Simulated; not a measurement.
# Ru3K, a composed functional: a self-consistent calculation at fixed positions

Program: an electronic-structure code (development build), plane waves with its own PAW datasets. The cell is a known structure type with other elements put in, at an estimated volume. It was generated, and needn't be a real material.

## Input

Lengths are in Å, energies in eV and positions fractional. Keys for the starting density, mixing and convergence are left out.

```yaml
crystal:
  lattice:
    - [4.230884, 0.0, 0.0]
    - [0.0, 4.230884, 0.0]
    - [0.0, 0.0, 4.230884]
  atoms:
    - { symbol: Ru, position: [0.0, 0.5, 0.5] }
    - { symbol: Ru, position: [0.5, 0.0, 0.5] }
    - { symbol: Ru, position: [0.5, 0.5, 0.0] }
    - { symbol: K, position: [0.0, 0.0, 0.0] }
kpoints:
  mp_grid: { grid: [4, 4, 4], shift: [0.5, 0.5, 0.5] }
magnetization:
  spin_polarized: false
scf:
  occupations: { method: fermi_dirac }
  lower_state_search: "off"
hamiltonian:
  pseudopotentials: { kind: paw }
  xc: { exchange: { pbe: 0.57, b88: 0.43 }, correlation: vwn5 }
basis:
  ecutwfc: 420
```

## Result

- Free energy: -19360.2367 eV per cell, -4840.0592 eV per atom (its zero depends on the PAW datasets)
- Energy extrapolated to zero smearing: -19360.0852 eV per cell
- Valence electrons: 57
- k-points at the start of the run: 4
- Spin: not polarised

Electrons near each atom are the smooth valence density's integral over a sphere (radii in Å: Ru 1.40, K 1.40). The spheres may overlap, only waves up to 11 Å⁻¹ are summed, and the values aren't ionic charges.

| Atom | Electrons |
|---|---|
| Ru 1 | 14.83 |
| Ru 2 | 14.83 |
| Ru 3 | 14.83 |
| K 4 | 8.21 |

Long-wave Fourier components of the smooth valence density, as its integral over the cell times exp(-iG·r), in electrons:

| h k l | d, Å | Re | Im |
|---|---|---|---|
| 0 0 1 | 4.231 | -5.72 | 0.00 |
| 0 1 0 | 4.231 | -5.72 | 0.00 |
| 1 0 0 | 4.231 | -5.72 | 0.00 |
| 0 1 1 | 2.992 | -4.57 | 0.00 |
| 0 1 -1 | 2.992 | -4.57 | 0.00 |
| 1 0 1 | 2.992 | -4.57 | 0.00 |
| 1 0 -1 | 2.992 | -4.57 | 0.00 |
| 1 1 0 | 2.992 | -4.57 | 0.00 |
| 1 -1 0 | 2.992 | -4.57 | 0.00 |
| 1 1 1 | 2.443 | 27.3 | 0.00 |
| 1 1 -1 | 2.443 | 27.3 | 0.00 |
| 1 -1 1 | 2.443 | 27.3 | 0.00 |
| 1 -1 -1 | 2.443 | 27.3 | 0.00 |
| 0 0 2 | 2.115 | 22.4 | 0.00 |

This state isn't known to be the ground state.
